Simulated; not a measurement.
# O4Ag2Na6, a composed functional: a self-consistent calculation at fixed positions

Program: an electronic-structure code (development build), plane waves with its own PAW datasets. The cell matches entry 1528854 of the Crystallography Open Database, at 0.968 times its volume per atom.

## Input

Lengths are in Å, energies in eV and positions fractional. Keys for the starting density, mixing and convergence are left out.

```yaml
crystal:
  lattice:
    - [-2.70008665, 5.39028287, 2.92756648]
    - [2.70008665, -5.39028287, 2.92756648]
    - [2.70008665, 5.39028287, -2.92756648]
  atoms:
    - { symbol: O, position: [0.135, 0.27, 0.405] }
    - { symbol: O, position: [0.865, 0.73, 0.595] }
    - { symbol: O, position: [0.365, 0.77, 0.135] }
    - { symbol: O, position: [0.635, 0.23, 0.865] }
    - { symbol: Ag, position: [0.0, 0.0, 0.0] }
    - { symbol: Ag, position: [0.5, 0.5, 0.0] }
    - { symbol: Na, position: [0.49, 0.25, 0.24] }
    - { symbol: Na, position: [0.01, 0.25, 0.76] }
    - { symbol: Na, position: [0.51, 0.75, 0.76] }
    - { symbol: Na, position: [0.99, 0.75, 0.24] }
    - { symbol: Na, position: [0.25, 0.75, 0.5] }
    - { symbol: Na, position: [0.75, 0.25, 0.5] }
kpoints:
  mp_grid: { grid: [4, 5, 4], shift: [0.5, 0.0, 0.5] }
magnetization:
  spin_polarized: false
scf:
  occupations: { method: gaussian, width: 0.0143 }
  lower_state_search: "off"
hamiltonian:
  pseudopotentials: { kind: paw }
  xc: { exchange: { slater: 0.47, rpw86: 0.53 }, correlation: pbe }
basis:
  ecutwfc: 420
```

## Result

- Free energy: -26160.3730 eV per cell, -2180.0311 eV per atom (its zero depends on the PAW datasets)
- Energy extrapolated to zero smearing: -26160.3730 eV per cell
- Valence electrons: 116
- k-points at the start of the run: 40
- Spin: not polarised

Electrons near each atom are the smooth valence density's integral over a sphere (radii in Å: O 0.95, Ag 1.40, Na 1.40). The spheres may overlap, only waves up to 11 Å⁻¹ are summed, and the values aren't ionic charges.

| Atom | Electrons |
|---|---|
| O 1 | 5.58 |
| O 2 | 5.58 |
| O 3 | 5.58 |
| O 4 | 5.58 |
| Ag 5 | 18.26 |
| Ag 6 | 18.26 |
| Na 7 | 8.52 |
| Na 8 | 8.52 |
| Na 9 | 8.52 |
| Na 10 | 8.52 |
| Na 11 | 8.46 |
| Na 12 | 8.46 |

Long-wave Fourier components of the smooth valence density, as its integral over the cell times exp(-iG·r), in electrons:

| h k l | d, Å | Re | Im |
|---|---|---|---|
| 1 -1 1 | 5.390 | 14.6 | 0.00 |
| 0 0 1 | 4.828 | 16.6 | 0.00 |
| 1 -1 0 | 4.828 | 16.6 | 0.00 |
| 1 -2 1 | 3.196 | 18.7 | 0.00 |
| 0 1 -2 | 3.196 | -18.7 | 0.00 |
| 1 0 1 | 3.196 | -18.7 | 0.00 |
| 2 -1 0 | 3.196 | 18.7 | 0.00 |
| 1 -1 2 | 2.992 | 8.75 | 0.00 |
| 2 -2 1 | 2.992 | 8.75 | 0.00 |
| 1 1 -1 | 2.928 | 2.74 | 0.00 |
| 1 -1 -1 | 2.700 | 45.3 | 0.00 |
| 2 -2 2 | 2.695 | 44.4 | 0.00 |
| 0 2 -2 | 2.573 | 32.3 | 0.00 |
| 2 0 0 | 2.573 | 32.3 | 0.00 |

This state isn't known to be the ground state.
